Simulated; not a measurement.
# PdCoO2, r2SCAN with spin-orbit coupling: a self-consistent calculation at fixed positions

Program: an electronic-structure code (development build), plane waves with its own PAW datasets. The cell matches entry 4515175 of the Crystallography Open Database, at 0.982 times its volume per atom.

## Input

Lengths are in Å, energies in eV and positions fractional. Keys for the starting density, mixing and convergence are left out.

```yaml
crystal:
  lattice:
    - [1.413835, 2.448832, 0.0]
    - [-1.413835, 2.448832, 0.0]
    - [0.0, -1.632555, 5.923696]
  atoms:
    - { symbol: Pd, position: [0.0, 0.0, 0.0], spin: 1, spin_axis: [0.0, -0.26569, 0.96406] }
    - { symbol: Co, position: [0.5, 0.5, 0.5], spin: -3, spin_axis: [0.0, -0.26569, 0.96406] }
    - { symbol: O, position: [0.11215, 0.11215, 0.33645] }
    - { symbol: O, position: [0.88785, 0.88785, 0.66355] }
kpoints:
  mp_grid: { grid: [7, 7, 3], shift: [0.5, 0.5, 0.0] }
magnetization:
  noncollinear: true
  spin_orbit: true
scf:
  occupations: { method: methfessel_paxton, width: 0.0691 }
hamiltonian:
  pseudopotentials: { kind: paw_fr }
  xc: r2scan
basis:
  ecutwfc: 500
```

## Result

- Free energy: -13244.8478 eV per cell, -3311.2120 eV per atom (its zero depends on the PAW datasets)
- Energy extrapolated to zero smearing: -13244.8478 eV per cell
- Valence electrons: 47
- k-points at the start of the run: 44
- Spin: spinor wavefunctions, with every site's spin moment under 0.01 μB

Electrons near each atom are the smooth valence density's integral over a sphere (radii in Å: Pd 1.40, Co 1.39, O 0.95). The spheres may overlap, only waves up to 11 Å⁻¹ are summed, and the values aren't ionic charges.

| Atom | Electrons |
|---|---|
| Pd 1 | 17.47 |
| Co 2 | 18.01 |
| O 3 | 5.79 |
| O 4 | 5.79 |

Long-wave Fourier components of the smooth valence density, as its integral over the cell times exp(-iG·r), in electrons:

| h k l | d, Å | Re | Im |
|---|---|---|---|
| 0 0 1 | 5.924 | -5.29 | 0.00 |
| 0 0 2 | 2.962 | 19.9 | 0.00 |
| 0 1 0 | 2.426 | 4.10 | 0.00 |
| 1 0 0 | 2.426 | 4.10 | 0.00 |
| 1 1 -1 | 2.426 | 4.08 | 0.00 |
| 0 1 -1 | 2.361 | 21.2 | 0.00 |
| 1 0 -1 | 2.361 | 21.2 | 0.00 |
| 1 1 0 | 2.361 | 21.2 | 0.00 |
| 0 1 1 | 2.145 | 12.1 | 0.00 |
| 1 0 1 | 2.145 | 12.1 | 0.00 |
| 1 1 -2 | 2.145 | 12.0 | 0.00 |
| 0 1 -2 | 2.017 | -7.75 | 0.00 |
| 1 0 -2 | 2.017 | -7.75 | 0.00 |
| 1 1 1 | 2.017 | -7.77 | 0.00 |

This state isn't known to be the ground state.
